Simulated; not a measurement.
# Ta2O5, HSE06: a self-consistent calculation at fixed positions

Program: an electronic-structure code (development build), plane waves with its own PAW datasets. The cell is strained, with displaced atoms. It was generated, and needn't be a real material.

## Input

Lengths are in Å, energies in eV and positions fractional. Keys for the starting density, mixing and convergence are left out.

```yaml
crystal:
  lattice:
    - [2.62343237, 2.31766403, 0.00640117]
    - [2.62117916, -2.31515855, 0.02129402]
    - [1.80553904, 0.01849973, -5.51820887]
  atoms:
    - { symbol: Ta, position: [0.21221076, 0.21101661, 0.73298843] }
    - { symbol: Ta, position: [0.79713411, 0.77982064, 0.27263663] }
    - { symbol: O, position: [0.3583358, 0.02846865, 0.0616832] }
    - { symbol: O, position: [0.97907035, 0.65206225, 0.93293295] }
    - { symbol: O, position: [0.76836604, 0.40725461, 0.68013248] }
    - { symbol: O, position: [0.59052705, 0.23123865, 0.31960836] }
    - { symbol: O, position: [0.20239262, 0.79645287, 0.49820397] }
kpoints:
  mp_grid: { grid: [4, 4, 2], shift: [0, 0, 0] }
magnetization:
  spin_polarized: false
scf:
  occupations: { method: fermi_dirac }
hamiltonian:
  pseudopotentials: { kind: paw }
  xc: hse06
basis:
  ecutwfc: 420
```

## Result

The hybrid ran on the mesh above. Its free energy and density were then corrected to a 5×5×3 mesh, by adding the change that a PBE run showed between the two meshes.

- Free energy: -22702.7062 eV per cell, -3243.2437 eV per atom (its zero depends on the PAW datasets)
- Valence electrons: 56
- k-points at the start of the run: 20
- Spin: not polarised

Electrons near each atom are the smooth valence density's integral over a sphere (radii in Å: Ta 1.40, O 0.95). The spheres may overlap, only waves up to 11 Å⁻¹ are summed, and the values aren't ionic charges.

| Atom | Electrons |
|---|---|
| Ta 1 | 12.07 |
| Ta 2 | 11.95 |
| O 3 | 5.81 |
| O 4 | 5.83 |
| O 5 | 6.07 |
| O 6 | 6.04 |
| O 7 | 5.87 |

Long-wave Fourier components of the smooth valence density, as its integral over the cell times exp(-iG·r), in electrons:

| h k l | d, Å | Re | Im |
|---|---|---|---|
| 0 0 1 | 5.528 | -2.41 | 0.15 |
| 0 1 0 | 3.398 | 3.00 | 0.37 |
| 1 0 0 | 3.394 | 3.47 | -0.49 |
| 1 0 1 | 3.213 | 10.5 | 5.11 |
| 0 1 1 | 3.200 | 11.0 | -5.48 |
| 0 0 2 | 2.764 | -6.42 | 0.70 |
| 0 1 -1 | 2.663 | -6.10 | 6.93 |
| 1 0 -1 | 2.652 | -6.38 | -7.49 |
| 1 1 1 | 2.592 | -0.64 | 0.14 |
| 1 1 0 | 2.497 | -7.07 | 0.38 |
| 1 0 2 | 2.409 | -2.19 | -7.39 |
| 0 1 2 | 2.396 | -1.97 | 7.81 |
| 1 -1 0 | 2.316 | -2.23 | -14.7 |
| 1 1 2 | 2.221 | -4.10 | -0.03 |

This state isn't known to be the ground state.
